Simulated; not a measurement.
# Hg2Ce2Cs2Se6, PBE: a self-consistent calculation at fixed positions

Program: an electronic-structure code (development build), plane waves with its own PAW datasets. The cell is strained, with displaced atoms. It was generated, and needn't be a real material.

## Input

Lengths are in Å, energies in eV and positions fractional. Keys for the starting density, mixing and convergence are left out.

```yaml
crystal:
  lattice:
    - [4.235812, -0.00721, -0.030229]
    - [2.130905, -7.502819, 0.016091]
    - [0.078247, 0.044799, -11.542459]
  atoms:
    - { symbol: Hg, position: [0.412667, 0.09207, 0.769792] }
    - { symbol: Hg, position: [0.580263, 0.86894, 0.228347] }
    - { symbol: Ce, position: [0.965385, 0.995069, 0.0282] }
    - { symbol: Ce, position: [0.997212, 0.961773, 0.516153] }
    - { symbol: Cs, position: [0.761024, 0.504026, 0.746959] }
    - { symbol: Cs, position: [0.251109, 0.452105, 0.275044] }
    - { symbol: Se, position: [0.443936, 0.213966, 0.929431] }
    - { symbol: Se, position: [0.591454, 0.756409, 0.433024] }
    - { symbol: Se, position: [0.60555, 0.761485, 0.046853] }
    - { symbol: Se, position: [0.395893, 0.229397, 0.563742] }
    - { symbol: Se, position: [0.132526, 0.911709, 0.75196] }
    - { symbol: Se, position: [0.912861, 0.134575, 0.247106] }
kpoints:
  mp_grid: { grid: [5, 3, 2], shift: [0.5, 0.5, 0.0] }
magnetization:
  spin_polarized: false
scf:
  occupations: { method: fermi_dirac }
  lower_state_search: "off"
hamiltonian:
  pseudopotentials: { kind: paw }
  xc: pbe
basis:
  ecutwfc: 420
```

## Result

- Free energy: -84941.8312 eV per cell, -7078.4859 eV per atom (its zero depends on the PAW datasets)
- Energy extrapolated to zero smearing: -84941.5220 eV per cell
- Valence electrons: 178
- k-points at the start of the run: 16
- Spin: not polarised

Electrons near each atom are the smooth valence density's integral over a sphere (radii in Å: Hg 1.40, Ce 1.40, Cs 1.40, Se 1.40). The spheres may overlap, only waves up to 11 Å⁻¹ are summed, and the values aren't ionic charges.

| Atom | Electrons |
|---|---|
| Hg 1 | 19.45 |
| Hg 2 | 18.86 |
| Ce 3 | 9.52 |
| Ce 4 | 9.38 |
| Cs 5 | 6.70 |
| Cs 6 | 6.73 |
| Se 7 | 15.74 |
| Se 8 | 15.22 |
| Se 9 | 15.43 |
| Se 10 | 15.12 |
| Se 11 | 15.73 |
| Se 12 | 15.11 |

Long-wave Fourier components of the smooth valence density, as its integral over the cell times exp(-iG·r), in electrons:

| h k l | d, Å | Re | Im |
|---|---|---|---|
| 0 0 1 | 11.541 | 4.31 | 1.16 |
| 0 1 0 | 7.499 | 62.9 | 1.15 |
| 0 1 -1 | 6.311 | -16.7 | -6.00 |
| 0 1 1 | 6.265 | 30.2 | 5.96 |
| 0 0 2 | 5.771 | -16.9 | -0.22 |
| 0 1 -2 | 4.591 | -18.5 | 10.3 |
| 0 1 2 | 4.556 | -11.3 | 1.65 |
| 1 1 0 | 4.080 | -25.6 | -8.44 |
| 1 0 0 | 4.072 | -36.0 | 0.84 |
| 1 1 1 | 3.860 | -14.0 | -0.75 |
| 1 0 1 | 3.859 | 27.3 | 2.37 |
| 0 0 3 | 3.847 | -8.06 | 0.22 |
| 1 1 -1 | 3.833 | 8.69 | 1.71 |
| 1 0 -1 | 3.822 | -36.1 | 10.0 |

This state isn't known to be the ground state.
